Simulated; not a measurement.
# Ta4O10, r2SCAN: a self-consistent calculation at fixed positions

Program: an electronic-structure code (development build), plane waves with its own PAW datasets. The cell is strained, with displaced atoms. It was generated, and needn't be a real material.

## Input

Lengths are in Å, energies in eV and positions fractional. Keys for the starting density, mixing and convergence are left out.

```yaml
crystal:
  lattice:
    - [6.54434899, 2.47036986, 0.0393006]
    - [6.54457957, -2.47097725, 0.04350888]
    - [1.3595958, 0.00458011, -5.46673241]
  atoms:
    - { symbol: Ta, position: [0.3890401, 0.91157748, 0.74503721] }
    - { symbol: Ta, position: [0.10323871, 0.6113333, 0.74375814] }
    - { symbol: Ta, position: [0.59121306, 0.12774586, 0.26783664] }
    - { symbol: Ta, position: [0.86605919, 0.38845203, 0.22847361] }
    - { symbol: O, position: [0.11535642, 0.90733955, 0.75658799] }
    - { symbol: O, position: [0.9017749, 0.09780032, 0.25853943] }
    - { symbol: O, position: [0.45391529, 0.33511096, 0.01033693] }
    - { symbol: O, position: [0.67433835, 0.54985018, 0.49372444] }
    - { symbol: O, position: [0.57831206, 0.65707945, 0.9679306] }
    - { symbol: O, position: [0.33166627, 0.4363847, 0.50798287] }
    - { symbol: O, position: [0.72541241, 0.86866511, 0.62294094] }
    - { symbol: O, position: [0.11302605, 0.30889244, 0.82462089] }
    - { symbol: O, position: [0.28057874, 0.12695941, 0.35833523] }
    - { symbol: O, position: [0.86111896, 0.73749203, 0.12837461] }
kpoints:
  mp_grid: { grid: [4, 4, 4], shift: [0.5, 0.5, 0.0] }
magnetization:
  spin_polarized: false
scf:
  occupations: { method: fermi_dirac, width: 0.0128 }
  lower_state_search: "off"
hamiltonian:
  pseudopotentials: { kind: paw }
  xc: r2scan
basis:
  ecutwfc: 500
```

## Result

- Free energy: -45475.9153 eV per cell, -3248.2797 eV per atom (its zero depends on the PAW datasets)
- Energy extrapolated to zero smearing: -45475.9153 eV per cell
- Valence electrons: 112
- k-points at the start of the run: 32
- Spin: not polarised

Electrons near each atom are the smooth valence density's integral over a sphere (radii in Å: Ta 1.40, O 0.95). The spheres may overlap, only waves up to 11 Å⁻¹ are summed, and the values aren't ionic charges.

| Atom | Electrons |
|---|---|
| Ta 1 | 12.37 |
| Ta 2 | 12.21 |
| Ta 3 | 12.27 |
| Ta 4 | 12.14 |
| O 5 | 5.73 |
| O 6 | 5.85 |
| O 7 | 5.96 |
| O 8 | 5.89 |
| O 9 | 6.05 |
| O 10 | 6.08 |
| O 11 | 5.85 |
| O 12 | 5.84 |
| O 13 | 5.73 |
| O 14 | 5.72 |

Long-wave Fourier components of the smooth valence density, as its integral over the cell times exp(-iG·r), in electrons:

| h k l | d, Å | Re | Im |
|---|---|---|---|
| 1 1 0 | 6.361 | -12.4 | -0.17 |
| 0 0 1 | 5.475 | -1.78 | 1.42 |
| 1 1 1 | 4.737 | 3.00 | -5.05 |
| 0 1 0 | 4.607 | -1.60 | -1.97 |
| 1 0 0 | 4.605 | -2.11 | 1.74 |
| 1 1 -1 | 3.738 | -0.14 | 1.76 |
| 1 0 1 | 3.685 | 26.0 | 3.84 |
| 0 1 1 | 3.680 | -26.7 | 0.33 |
| 0 1 -1 | 3.388 | 19.4 | 1.95 |
| 1 0 -1 | 3.383 | -20.6 | 0.06 |
| 1 2 0 | 3.219 | 3.12 | -2.17 |
| 2 1 0 | 3.217 | 6.30 | 0.26 |
| 2 2 0 | 3.180 | -25.3 | -2.19 |
| 2 2 1 | 3.083 | -1.69 | 2.67 |

This state isn't known to be the ground state.
